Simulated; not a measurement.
# La3Mg3Tl3, r2SCAN: a self-consistent calculation at fixed positions

Program: an electronic-structure code (development build), plane waves with its own PAW datasets. The cell is a slab in vacuum. It was generated, and needn't be a real material.

## Input

Lengths are in Å, energies in eV and positions fractional. Keys for the starting density, mixing and convergence are left out.

```yaml
crystal:
  lattice:
    - [8.019312, 0.0, 0.0]
    - [-0.081671, 4.944621, 0.0]
    - [0.0, 0.0, 22.46482136]
  atoms:
    - { symbol: La, position: [0.277539, 0.96781, 0.53255468] }
    - { symbol: La, position: [0.633008, 0.015312, 0.38339496] }
    - { symbol: La, position: [0.743954, 0.013129, 0.5578545] }
    - { symbol: Mg, position: [0.439818, 0.540134, 0.62163064] }
    - { symbol: Mg, position: [0.294471, 0.534992, 0.38993537] }
    - { symbol: Mg, position: [0.919794, 0.5027, 0.45732008] }
    - { symbol: Tl, position: [0.059559, 0.979061, 0.37836936] }
    - { symbol: Tl, position: [0.596813, 0.482, 0.49595354] }
    - { symbol: Tl, position: [0.083469, 0.470127, 0.5862014] }
kpoints:
  mp_grid: { grid: [3, 4, 1], shift: [0.0, 0.5, 0.0] }
magnetization:
  spin_polarized: false
scf:
  occupations: { method: fermi_dirac }
  lower_state_search: "off"
hamiltonian:
  pseudopotentials: { kind: paw }
  xc: r2scan
efield:
  axis: 3
  dipole_correction: true
  amplitude: -0.197
basis:
  ecutwfc: 500
```

## Result

- Free energy: -58947.4389 eV per cell, -6549.7154 eV per atom (its zero depends on the PAW datasets)
- Energy extrapolated to zero smearing: -58947.2903 eV per cell
- Valence electrons: 102
- k-points at the start of the run: 6
- Spin: not polarised

Electrons near each atom are the smooth valence density's integral over a sphere (radii in Å: La 1.40, Mg 1.40, Tl 1.40). The spheres may overlap, only waves up to 11 Å⁻¹ are summed, and the values aren't ionic charges.

| Atom | Electrons |
|---|---|
| La 1 | 8.15 |
| La 2 | 8.08 |
| La 3 | 8.16 |
| Mg 4 | 8.78 |
| Mg 5 | 8.74 |
| Mg 6 | 8.82 |
| Tl 7 | 11.28 |
| Tl 8 | 11.50 |
| Tl 9 | 11.36 |

Long-wave Fourier components of the smooth valence density, as the integral over the cell of the density times exp(-iG·r), in electrons:

| h k l | d, Å | Re | Im |
|---|---|---|---|
| 0 0 1 | 22.465 | -86.0 | -5.77 |
| 0 0 2 | 11.232 | 47.1 | 6.12 |
| 1 0 0 | 8.018 | 0.47 | -4.56 |
| 1 0 1 | 7.552 | 0.93 | -3.25 |
| 1 0 -1 | 7.552 | -1.36 | 6.75 |
| 0 0 3 | 7.488 | -5.60 | -0.06 |
| 1 0 2 | 6.526 | -2.87 | 11.6 |
| 1 0 -2 | 6.526 | 1.57 | -1.43 |
| 0 0 4 | 5.616 | -20.0 | -8.38 |
| 1 0 3 | 5.473 | 5.60 | -16.0 |
| 1 0 -3 | 5.473 | -0.94 | -8.39 |
| 0 1 0 | 4.945 | -13.7 | 2.62 |
| 0 1 1 | 4.829 | 14.1 | -12.1 |
| 0 1 -1 | 4.829 | 12.0 | 8.76 |

This state isn't known to be the ground state.
